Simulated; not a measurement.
# Ru2Si2Se, PBE: a self-consistent calculation at fixed positions

Program: an electronic-structure code (development build), plane waves with its own PAW datasets. The cell is a known structure type with other elements put in, at an estimated volume. It was generated, and needn't be a real material.

## Input

Lengths are in Å, energies in eV and positions fractional. Keys for the starting density, mixing and convergence are left out.

```yaml
crystal:
  lattice:
    - [0.0, 4.094751, 0.0]
    - [4.094751, 0.0, 0.0]
    - [2.047375, 2.047375, -4.758395]
  atoms:
    - { symbol: Ru, position: [0.75, 0.25, 0.5] }
    - { symbol: Ru, position: [0.25, 0.75, 0.5] }
    - { symbol: Si, position: [0.375, 0.375, 0.25] }
    - { symbol: Si, position: [0.625, 0.625, 0.75] }
    - { symbol: Se, position: [0.0, 0.0, 0.0] }
kpoints:
  mp_grid: { grid: [5, 5, 4], shift: [0.5, 0.5, 0.5] }
magnetization:
  spin_polarized: false
scf:
  occupations: { method: fermi_dirac }
  lower_state_search: "off"
hamiltonian:
  pseudopotentials: { kind: paw }
  xc: pbe
basis:
  ecutwfc: 420
```

## Result

- Free energy: -18498.1332 eV per cell, -3699.6266 eV per atom (its zero depends on the PAW datasets)
- Energy extrapolated to zero smearing: -18498.0712 eV per cell
- Valence electrons: 56
- k-points at the start of the run: 30
- Spin: not polarised

Electrons near each atom are the smooth valence density's integral over a sphere (radii in Å: Ru 1.40, Si 1.40, Se 1.40). The spheres may overlap, only waves up to 11 Å⁻¹ are summed, and the values aren't ionic charges.

| Atom | Electrons |
|---|---|
| Ru 1 | 15.43 |
| Ru 2 | 15.43 |
| Si 3 | 3.98 |
| Si 4 | 3.98 |
| Se 5 | 14.68 |

Long-wave Fourier components of the smooth valence density, as its integral over the cell times exp(-iG·r), in electrons:

| h k l | d, Å | Re | Im |
|---|---|---|---|
| 0 0 1 | 4.758 | -12.4 | 0.00 |
| 0 1 0 | 3.761 | 9.70 | 0.00 |
| 1 0 0 | 3.761 | 9.70 | 0.00 |
| 0 1 1 | 3.761 | 9.70 | 0.00 |
| 1 0 1 | 3.761 | 9.70 | 0.00 |
| 1 -1 0 | 2.895 | -6.24 | 0.00 |
| 1 1 1 | 2.895 | -6.23 | 0.00 |
| 0 1 -1 | 2.508 | 10.4 | 0.00 |
| 1 0 -1 | 2.508 | 10.4 | 0.00 |
| 0 1 2 | 2.508 | 10.4 | 0.00 |
| 1 0 2 | 2.508 | 10.4 | 0.00 |
| 1 1 0 | 2.474 | 25.1 | 0.00 |
| 1 -1 1 | 2.474 | 25.1 | 0.00 |
| 1 -1 -1 | 2.474 | 25.1 | 0.00 |

This state isn't known to be the ground state.
